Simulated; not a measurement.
# Ba4Zn2N4, PBE: a self-consistent calculation at fixed positions

Program: an electronic-structure code (development build), plane waves with its own PAW datasets. The cell is strained, with displaced atoms. It was generated, and needn't be a real material.

## Input

Lengths are in Å, energies in eV and positions fractional. Keys for the starting density, mixing and convergence are left out.

```yaml
crystal:
  lattice:
    - [-2.04399, 2.104839, 6.89001]
    - [4.20587, 0.07432, 0.013857]
    - [0.148641, 8.331403, 0.075246]
  atoms:
    - { symbol: Ba, position: [0.690538, 0.327689, 0.325443] }
    - { symbol: Ba, position: [0.686901, 0.364615, 0.829142] }
    - { symbol: Ba, position: [0.31296, 0.668215, 0.161431] }
    - { symbol: Ba, position: [0.305492, 0.665864, 0.664908] }
    - { symbol: Zn, position: [0.001161, 0.018403, 0.004931] }
    - { symbol: Zn, position: [0.008387, 0.0311, 0.490327] }
    - { symbol: "N", position: [0.279008, 0.137538, 0.931637] }
    - { symbol: "N", position: [0.277393, 0.124307, 0.430336] }
    - { symbol: "N", position: [0.716089, 0.861015, 0.561976] }
    - { symbol: "N", position: [0.719299, 0.855436, 0.069568] }
kpoints:
  mp_grid: { grid: [3, 5, 3], shift: [0.0, 0.5, 0.0] }
magnetization:
  spin_polarized: false
scf:
  occupations: { method: fermi_dirac }
  lower_state_search: "off"
hamiltonian:
  pseudopotentials: { kind: paw }
  xc: pbe
basis:
  ecutwfc: 420
```

## Result

- Free energy: -31976.2142 eV per cell, -3197.6214 eV per atom (its zero depends on the PAW datasets)
- Energy extrapolated to zero smearing: -31976.2074 eV per cell
- Valence electrons: 84
- k-points at the start of the run: 23
- Spin: not polarised

Electrons near each atom are the smooth valence density's integral over a sphere (radii in Å: Ba 1.40, Zn 1.40, N 1.02). The spheres may overlap, only waves up to 11 Å⁻¹ are summed, and the values aren't ionic charges.

| Atom | Electrons |
|---|---|
| Ba 1 | 7.39 |
| Ba 2 | 7.39 |
| Ba 3 | 7.39 |
| Ba 4 | 7.39 |
| Zn 5 | 11.63 |
| Zn 6 | 11.63 |
| N 7 | 4.65 |
| N 8 | 4.68 |
| N 9 | 4.60 |
| N 10 | 4.63 |

Long-wave Fourier components of the smooth valence density, as its integral over the cell times exp(-iG·r), in electrons:

| h k l | d, Å | Re | Im |
|---|---|---|---|
| 0 0 1 | 7.931 | 0.25 | -1.29 |
| 1 0 0 | 6.877 | 6.67 | -0.75 |
| 1 0 1 | 6.219 | 0.20 | -0.42 |
| 1 0 -1 | 4.554 | -0.59 | 1.22 |
| 0 1 0 | 4.027 | 19.1 | -2.08 |
| 1 -1 0 | 4.013 | 17.4 | 1.67 |
| 1 0 2 | 4.004 | 16.9 | -0.50 |
| 0 0 2 | 3.966 | 19.7 | 0.17 |
| 0 1 1 | 3.778 | -1.26 | -1.05 |
| 1 -1 1 | 3.668 | 1.47 | -0.79 |
| 2 0 1 | 3.578 | 0.41 | 0.43 |
| 1 -1 -1 | 3.500 | 0.15 | -0.40 |
| 2 0 0 | 3.439 | -9.77 | -1.64 |
| 0 1 -1 | 3.429 | -0.21 | 2.55 |

This state isn't known to be the ground state.
